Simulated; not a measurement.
# HgS4Cd, a composed functional: a self-consistent calculation at fixed positions

Program: an electronic-structure code (development build), plane waves with its own PAW datasets. The cell is a known structure type with other elements put in, at an estimated volume, with no exact symmetry. It was generated, and needn't be a real material.

## Input

Lengths are in Å, energies in eV and positions fractional. Keys for the starting density, mixing and convergence are left out.

```yaml
crystal:
  lattice:
    - [-0.01597939, -0.05123198, 4.33071985]
    - [5.67183017, -5.80274906, 2.21209143]
    - [5.99078985, 6.10572935, -2.25445675]
  atoms:
    - { symbol: Hg, position: [0.999917, 0.993905, 0.017093] }
    - { symbol: S, position: [0.433554, 0.006638, 0.288942] }
    - { symbol: S, position: [0.551548, 0.281146, 0.962278] }
    - { symbol: S, position: [0.140769, 0.973128, 0.703883] }
    - { symbol: S, position: [0.854386, 0.711643, 0.998665] }
    - { symbol: Cd, position: [0.769985, 0.511857, 0.50184] }
kpoints:
  mp_grid: { grid: [5, 3, 2], shift: [0.0, 0.0, 0.0] }
magnetization:
  spin_polarized: false
scf:
  occupations: { method: fermi_dirac }
  lower_state_search: "off"
hamiltonian:
  pseudopotentials: { kind: paw }
  xc: { exchange: rpw86, correlation: lda }
basis:
  ecutwfc: 420
```

## Result

- Free energy: -26072.3995 eV per cell, -4345.3999 eV per atom (its zero depends on the PAW datasets)
- Energy extrapolated to zero smearing: -26072.0662 eV per cell
- Valence electrons: 64
- k-points at the start of the run: 16
- Spin: not polarised

Electrons near each atom are the smooth valence density's integral over a sphere (radii in Å: Hg 1.40, S 1.32, Cd 1.40). The spheres may overlap, only waves up to 11 Å⁻¹ are summed, and the values aren't ionic charges.

| Atom | Electrons |
|---|---|
| Hg 1 | 18.41 |
| S 2 | 4.85 |
| S 3 | 4.84 |
| S 4 | 4.77 |
| S 5 | 4.86 |
| Cd 6 | 18.49 |

Long-wave Fourier components of the smooth valence density, as its integral over the cell times exp(-iG·r), in electrons:

| h k l | d, Å | Re | Im |
|---|---|---|---|
| 0 0 1 | 8.527 | 7.58 | -0.53 |
| 0 1 0 | 8.100 | 8.20 | 2.71 |
| 0 1 -1 | 5.921 | 30.0 | 1.67 |
| 0 1 1 | 5.825 | 30.2 | -3.17 |
| 0 0 2 | 4.264 | 31.8 | -2.11 |
| 1 1 -1 | 4.097 | 16.2 | 17.0 |
| 1 0 -1 | 4.067 | 11.2 | -13.5 |
| 1 1 0 | 4.050 | 9.70 | -13.9 |
| 0 2 0 | 4.050 | 31.0 | -0.57 |
| 1 0 0 | 4.037 | 14.7 | 15.4 |
| 0 1 -2 | 3.799 | -10.5 | 5.00 |
| 0 1 2 | 3.748 | -6.36 | -1.64 |
| 0 2 -1 | 3.682 | -7.03 | 5.11 |
| 0 2 1 | 3.635 | -9.87 | 0.43 |

This state isn't known to be the ground state.
